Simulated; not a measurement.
# O4Bi2PrCd, PBE: a self-consistent calculation at fixed positions

Program: an electronic-structure code (development build), plane waves with its own PAW datasets. The cell is a crystal's, with a point defect. It was generated, and needn't be a real material.

## Input

Lengths are in Å, energies in eV and positions fractional. Keys for the starting density, mixing and convergence are left out.

```yaml
crystal:
  lattice:
    - [3.764397, 0.046217, 0.027483]
    - [0.046217, 3.78698, -0.05074]
    - [0.066605, -0.12297, 9.589001]
  atoms:
    - { symbol: O, position: [0.507801, 0.00341, 0.85922] }
    - { symbol: O, position: [0.014171, 0.514763, 0.846928] }
    - { symbol: O, position: [0.460169, 0.020738, 0.143402] }
    - { symbol: O, position: [0.019537, 0.477847, 0.153253] }
    - { symbol: Bi, position: [0.015284, 0.00441, 0.504182] }
    - { symbol: Pr, position: [0.976325, 0.017361, 0.008718] }
    - { symbol: Bi, position: [0.495801, 0.51176, 0.749356] }
    - { symbol: Cd, position: [0.516547, 0.48799, 0.274139] }
kpoints:
  mp_grid: { grid: [5, 5, 2], shift: [0.5, 0.5, 0.0] }
magnetization:
  spin_polarized: false
scf:
  occupations: { method: fermi_dirac }
  lower_state_search: "off"
hamiltonian:
  pseudopotentials: { kind: paw }
  xc: pbe
basis:
  ecutwfc: 420
```

## Result

- Free energy: -42252.9452 eV per cell, -5281.6181 eV per atom (its zero depends on the PAW datasets)
- Energy extrapolated to zero smearing: -42252.7949 eV per cell
- Valence electrons: 87
- k-points at the start of the run: 26
- Spin: not polarised

Electrons near each atom are the smooth valence density's integral over a sphere (radii in Å: O 0.95, Bi 1.40, Pr 1.40, Cd 1.40). The spheres may overlap, only waves up to 11 Å⁻¹ are summed, and the values aren't ionic charges.

| Atom | Electrons |
|---|---|
| O 1 | 5.76 |
| O 2 | 5.78 |
| O 3 | 5.65 |
| O 4 | 5.64 |
| Bi 5 | 12.75 |
| Pr 6 | 10.59 |
| Bi 7 | 13.03 |
| Cd 8 | 18.74 |

Long-wave Fourier components of the smooth valence density, as its integral over the cell times exp(-iG·r), in electrons:

| h k l | d, Å | Re | Im |
|---|---|---|---|
| 0 0 1 | 9.586 | 8.93 | -5.43 |
| 0 0 2 | 4.793 | -13.1 | 3.25 |
| 0 1 0 | 3.785 | -7.70 | -2.52 |
| 1 0 0 | 3.763 | -7.69 | -0.58 |
| 0 1 -1 | 3.553 | 3.68 | -6.26 |
| 1 0 1 | 3.521 | 0.01 | 5.72 |
| 0 1 1 | 3.489 | -2.60 | 4.42 |
| 1 0 -1 | 3.486 | -1.07 | -4.83 |
| 0 0 3 | 3.195 | -13.4 | 4.05 |
| 0 1 -2 | 3.010 | 36.5 | 4.64 |
| 1 0 2 | 2.981 | 30.7 | -5.51 |
| 1 0 -2 | 2.939 | 33.8 | 4.37 |
| 0 1 2 | 2.933 | 33.2 | -4.93 |
| 1 1 0 | 2.702 | 14.4 | -0.89 |

This state isn't known to be the ground state.
